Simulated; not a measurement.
# S8Ag5Tl, a composed functional: a self-consistent calculation at fixed positions

Program: an electronic-structure code (development build), plane waves with its own PAW datasets. The cell is a known structure type with other elements put in, then strained and with its atoms displaced. It was generated, and needn't be a real material.

## Input

Lengths are in Å, energies in eV and positions fractional. Keys for the starting density, mixing and convergence are left out.

```yaml
crystal:
  lattice:
    - [-0.015843, 3.591793, -0.093057]
    - [9.488402, -1.837107, 0.114504]
    - [2.237954, 0.213931, -8.773769]
  atoms:
    - { symbol: S, position: [0.893516, 0.865669, 0.600817] }
    - { symbol: S, position: [0.124445, 0.157653, 0.359713] }
    - { symbol: Ag, position: [0.76814, 0.580708, 0.850781] }
    - { symbol: Ag, position: [0.264825, 0.423257, 0.151888] }
    - { symbol: S, position: [0.69809, 0.338526, 0.01156] }
    - { symbol: S, position: [0.44033, 0.689935, 0.992792] }
    - { symbol: Ag, position: [0.209727, 0.340486, 0.498528] }
    - { symbol: Ag, position: [0.690547, 0.670862, 0.527899] }
    - { symbol: S, position: [0.533538, 0.19915, 0.664947] }
    - { symbol: S, position: [0.405981, 0.851665, 0.286875] }
    - { symbol: S, position: [0.230059, 0.561952, 0.700317] }
    - { symbol: S, position: [0.716963, 0.483243, 0.343338] }
    - { symbol: Ag, position: [0.477529, 0.034382, 0.481171] }
    - { symbol: Tl, position: [0.923403, 0.972316, 0.018258] }
kpoints:
  mp_grid: { grid: [5, 2, 2], shift: [0.0, 0.0, 0.5] }
magnetization:
  spin_polarized: false
scf:
  occupations: { method: gaussian, width: 0.2462 }
  lower_state_search: "off"
hamiltonian:
  pseudopotentials: { kind: paw }
  xc: { exchange: r2scan, correlation: pbe }
basis:
  ecutwfc: 500
```

## Result

- Free energy: -56714.0732 eV per cell, -4051.0052 eV per atom (its zero depends on the PAW datasets)
- Energy extrapolated to zero smearing: -56713.8800 eV per cell
- Valence electrons: 156
- k-points at the start of the run: 10
- Spin: not polarised

Electrons near each atom are the smooth valence density's integral over a sphere (radii in Å: S 1.32, Ag 1.40, Tl 1.40). The spheres may overlap, only waves up to 11 Å⁻¹ are summed, and the values aren't ionic charges.

| Atom | Electrons |
|---|---|
| S 1 | 5.47 |
| S 2 | 5.60 |
| Ag 3 | 18.51 |
| Ag 4 | 18.13 |
| S 5 | 5.27 |
| S 6 | 5.27 |
| Ag 7 | 18.32 |
| Ag 8 | 18.43 |
| S 9 | 5.20 |
| S 10 | 5.05 |
| S 11 | 5.73 |
| S 12 | 5.36 |
| Ag 13 | 18.45 |
| Tl 14 | 11.12 |

Long-wave Fourier components of the smooth valence density, as its integral over the cell times exp(-iG·r), in electrons:

| h k l | d, Å | Re | Im |
|---|---|---|---|
| 0 1 0 | 9.202 | -24.5 | -0.06 |
| 0 0 1 | 8.781 | -26.3 | -1.79 |
| 0 1 1 | 7.289 | -29.3 | 0.64 |
| 0 1 -1 | 5.704 | 3.72 | 12.4 |
| 0 2 0 | 4.601 | 20.6 | -1.90 |
| 0 2 1 | 4.550 | 42.8 | 2.67 |
| 0 1 2 | 4.395 | 9.44 | 0.05 |
| 0 0 2 | 4.390 | 42.0 | -3.83 |
| 0 2 -1 | 3.723 | -11.0 | 13.2 |
| 0 2 2 | 3.645 | 18.7 | 6.31 |
| 0 1 -2 | 3.637 | 19.6 | -4.12 |
| 1 -1 0 | 3.536 | 29.3 | 3.59 |
| 1 0 0 | 3.508 | -13.3 | 1.57 |
| 1 0 1 | 3.371 | -6.33 | 9.95 |

This state isn't known to be the ground state.
